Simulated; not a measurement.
# IrO6Ba3, PBEsol with spin-orbit coupling: a self-consistent calculation at fixed positions

Program: an electronic-structure code (development build), plane waves with its own PAW datasets. The cell is a known structure type with other elements put in, then strained and with its atoms displaced. It was generated, and needn't be a real material.

## Input

Lengths are in Å, energies in eV and positions fractional. Keys for the starting density, mixing and convergence are left out.

```yaml
crystal:
  lattice:
    - [5.952974, -0.171923, 0.045062]
    - [2.783586, 5.283601, -0.165302]
    - [2.920823, 1.510292, 4.977459]
  atoms:
    - { symbol: Ir, position: [0.503396, 0.514437, 0.497016] }
    - { symbol: O, position: [0.713039, 0.747591, 0.267757] }
    - { symbol: O, position: [0.249309, 0.752905, 0.732483] }
    - { symbol: O, position: [0.702765, 0.28777, 0.745025] }
    - { symbol: O, position: [0.227174, 0.273976, 0.794463] }
    - { symbol: O, position: [0.278723, 0.730085, 0.227745] }
    - { symbol: O, position: [0.745688, 0.282059, 0.259513] }
    - { symbol: Ba, position: [0.261549, 0.257951, 0.22247] }
    - { symbol: Ba, position: [0.71064, 0.793129, 0.739676] }
    - { symbol: Ba, position: [0.019791, 0.981608, 0.010979] }
kpoints:
  mp_grid: { grid: [4, 4, 4], shift: [0.0, 0.0, 0.5] }
magnetization:
  noncollinear: true
  spin_orbit: true
scf:
  occupations: { method: fermi_dirac, width: 0.0186 }
hamiltonian:
  pseudopotentials: { kind: paw_fr }
  xc: pbesol
total_charge: -1
basis:
  ecutwfc: 420
```

## Result

- Free energy: -32788.7601 eV per cell, -3278.8760 eV per atom (its zero depends on the PAW datasets)
- Energy extrapolated to zero smearing: -32788.7586 eV per cell
- Valence electrons: 84
- k-points at the start of the run: 32
- Spin: spinor wavefunctions, with every site's spin moment under 0.01 μB

Electrons near each atom are the smooth valence density's integral over a sphere (radii in Å: Ir 1.40, O 0.95, Ba 1.40). The spheres may overlap, only waves up to 11 Å⁻¹ are summed, and the values aren't ionic charges.

| Atom | Electrons |
|---|---|
| Ir 1 | 16.36 |
| O 2 | 5.70 |
| O 3 | 5.70 |
| O 4 | 5.61 |
| O 5 | 5.64 |
| O 6 | 5.66 |
| O 7 | 5.65 |
| Ba 8 | 7.39 |
| Ba 9 | 7.37 |
| Ba 10 | 8.09 |

Long-wave Fourier components of the smooth valence density, as its integral over the cell times exp(-iG·r), in electrons:

| h k l | d, Å | Re | Im |
|---|---|---|---|
| 0 1 0 | 5.161 | -9.42 | 2.01 |
| 0 0 1 | 5.008 | -5.60 | -0.76 |
| 1 0 0 | 4.970 | -12.2 | -1.02 |
| 1 1 1 | 4.752 | -11.0 | 0.98 |
| 1 0 1 | 4.442 | 18.4 | -4.70 |
| 1 1 0 | 4.255 | 17.9 | -2.85 |
| 0 1 1 | 4.215 | 17.4 | -1.74 |
| 0 1 -1 | 3.185 | 12.1 | -3.63 |
| 1 -1 0 | 3.149 | 12.2 | 1.81 |
| 1 0 -1 | 3.014 | 11.3 | -4.34 |
| 1 2 1 | 2.975 | 11.4 | 0.70 |
| 1 1 2 | 2.974 | 10.4 | -3.60 |
| 2 1 1 | 2.971 | 11.1 | -3.57 |
| 1 -1 1 | 2.751 | -4.03 | -1.54 |

A later search on this cell and these settings reached a state 1.4 meV per atom lower, so the state above isn't the ground state.
